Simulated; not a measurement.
# Ga4CaCsO8, PBE: a self-consistent calculation at fixed positions

Program: an electronic-structure code (development build), plane waves with its own PAW datasets. The cell is a slab in vacuum. It was generated, and needn't be a real material.

## Input

Lengths are in Å, energies in eV and positions fractional. Keys for the starting density, mixing and convergence are left out.

```yaml
crystal:
  lattice:
    - [6.797014, 0.0, 0.0]
    - [-1.508275, -6.733533, 0.0]
    - [0.0, 0.0, 16.733755]
  atoms:
    - { symbol: Ga, position: [0.375737, 0.234428, 0.129307] }
    - { symbol: Ga, position: [0.529767, 0.937158, 0.039642] }
    - { symbol: Ga, position: [0.771636, 0.641478, 0.131078] }
    - { symbol: Ga, position: [0.106424, 0.495938, 0.046814] }
    - { symbol: Ca, position: [0.311591, 0.672448, 0.225179] }
    - { symbol: Cs, position: [0.8051, 0.18412, 0.236958] }
    - { symbol: O, position: [0.42579, 0.1509, 0.045039] }
    - { symbol: O, position: [0.360275, 0.082236, 0.222076] }
    - { symbol: O, position: [0.864474, 0.59977, 0.031713] }
    - { symbol: O, position: [0.975119, 0.630035, 0.214448] }
    - { symbol: O, position: [0.276518, 0.737346, 0.067144] }
    - { symbol: O, position: [0.542835, 0.471458, 0.16667] }
    - { symbol: O, position: [0.083017, 0.274894, 0.125027] }
    - { symbol: O, position: [0.730651, 0.896864, 0.122849] }
kpoints:
  mp_grid: { grid: [3, 3, 1], shift: [0.5, 0.5, 0.0] }
magnetization:
  spin_polarized: false
scf:
  occupations: { method: fermi_dirac }
  lower_state_search: "off"
hamiltonian:
  pseudopotentials: { kind: paw }
  xc: pbe
basis:
  ecutwfc: 420
```

## Result

- Free energy: -27156.8108 eV per cell, -1939.7722 eV per atom (its zero depends on the PAW datasets)
- Energy extrapolated to zero smearing: -27156.6746 eV per cell
- Valence electrons: 119
- k-points at the start of the run: 5
- Spin: not polarised

Electrons near each atom are the smooth valence density's integral over a sphere (radii in Å: Ga 1.40, Ca 1.40, Cs 1.40, O 0.95). The spheres may overlap, only waves up to 11 Å⁻¹ are summed, and the values aren't ionic charges.

| Atom | Electrons |
|---|---|
| Ga 1 | 13.78 |
| Ga 2 | 12.41 |
| Ga 3 | 13.18 |
| Ga 4 | 12.39 |
| Ca 5 | 8.34 |
| Cs 6 | 6.71 |
| O 7 | 5.89 |
| O 8 | 5.50 |
| O 9 | 5.60 |
| O 10 | 5.52 |
| O 11 | 5.59 |
| O 12 | 5.71 |
| O 13 | 5.53 |
| O 14 | 5.60 |

Long-wave Fourier components of the smooth valence density, as its integral over the cell times exp(-iG·r), in electrons:

| h k l | d, Å | Re | Im |
|---|---|---|---|
| 0 0 1 | 16.734 | 75.3 | -74.3 |
| 0 0 2 | 8.367 | 3.67 | -72.2 |
| 0 1 0 | 6.734 | -10.9 | 5.17 |
| 1 0 0 | 6.633 | -11.1 | -5.97 |
| 0 1 1 | 6.247 | -6.55 | 13.0 |
| 0 1 -1 | 6.247 | -7.99 | -2.31 |
| 1 0 1 | 6.166 | -11.0 | 2.16 |
| 1 0 -1 | 6.166 | -5.64 | -10.9 |
| 0 0 3 | 5.578 | -17.1 | -28.9 |
| 1 -1 0 | 5.345 | -13.5 | -6.38 |
| 0 1 2 | 5.246 | 2.87 | 14.3 |
| 0 1 -2 | 5.246 | -0.30 | -4.51 |
| 1 0 2 | 5.198 | -3.58 | 6.30 |
| 1 0 -2 | 5.198 | 0.32 | -10.9 |

This state isn't known to be the ground state.
